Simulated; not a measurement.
# K4Zr2, PBE: a self-consistent calculation at fixed positions

Program: an electronic-structure code (development build), plane waves with its own PAW datasets. The cell is strained, with displaced atoms. It was generated, and needn't be a real material.

## Input

Lengths are in Å, energies in eV and positions fractional. Keys for the starting density, mixing and convergence are left out.

```yaml
crystal:
  lattice:
    - [3.292862, 5.698125, 0.005251]
    - [3.331188, -5.720275, 0.058376]
    - [-0.067097, 0.032377, -6.901204]
  atoms:
    - { symbol: K, position: [0.711009, 0.424171, 0.716113] }
    - { symbol: K, position: [0.379095, 0.638403, 0.264123] }
    - { symbol: Zr, position: [0.354591, 0.696622, 0.733675] }
    - { symbol: Zr, position: [0.615432, 0.277376, 0.296385] }
    - { symbol: K, position: [0.959413, 0.960153, 0.004287] }
    - { symbol: K, position: [0.991849, 0.012426, 0.489264] }
kpoints:
  mp_grid: { grid: [3, 3, 3], shift: [0.0, 0.5, 0.0] }
magnetization:
  spin_polarized: false
scf:
  occupations: { method: fermi_dirac }
  lower_state_search: "off"
hamiltonian:
  pseudopotentials: { kind: paw }
  xc: pbe
basis:
  ecutwfc: 420
```

## Result

- Free energy: -14509.8538 eV per cell, -2418.3090 eV per atom (its zero depends on the PAW datasets)
- Energy extrapolated to zero smearing: -14509.6177 eV per cell
- Valence electrons: 60
- k-points at the start of the run: 14
- Spin: not polarised

Electrons near each atom are the smooth valence density's integral over a sphere (radii in Å: K 1.40, Zr 1.40). The spheres may overlap, only waves up to 11 Å⁻¹ are summed, and the values aren't ionic charges.

| Atom | Electrons |
|---|---|
| K 1 | 7.90 |
| K 2 | 7.89 |
| Zr 3 | 9.77 |
| Zr 4 | 9.79 |
| K 5 | 7.84 |
| K 6 | 7.86 |

Long-wave Fourier components of the smooth valence density, as its integral over the cell times exp(-iG·r), in electrons:

| h k l | d, Å | Re | Im |
|---|---|---|---|
| 0 0 1 | 6.900 | -6.38 | -0.50 |
| 0 1 0 | 5.745 | -1.65 | 3.08 |
| 1 0 0 | 5.713 | -5.77 | 3.04 |
| 1 -1 0 | 5.709 | 2.18 | 1.02 |
| 0 1 -1 | 4.462 | 9.75 | 7.28 |
| 1 0 -1 | 4.426 | 1.83 | -3.96 |
| 1 -1 1 | 4.419 | 1.35 | -0.75 |
| 1 -1 -1 | 4.379 | 2.86 | 3.23 |
| 1 0 1 | 4.375 | 3.85 | 2.88 |
| 0 1 1 | 4.370 | -5.35 | 0.44 |
| 0 0 2 | 3.450 | -11.3 | 1.47 |
| 1 1 0 | 3.312 | 30.3 | -0.20 |
| 1 -2 0 | 3.309 | 30.6 | -0.14 |
| 2 -1 0 | 3.291 | 32.3 | 0.06 |

This state isn't known to be the ground state.
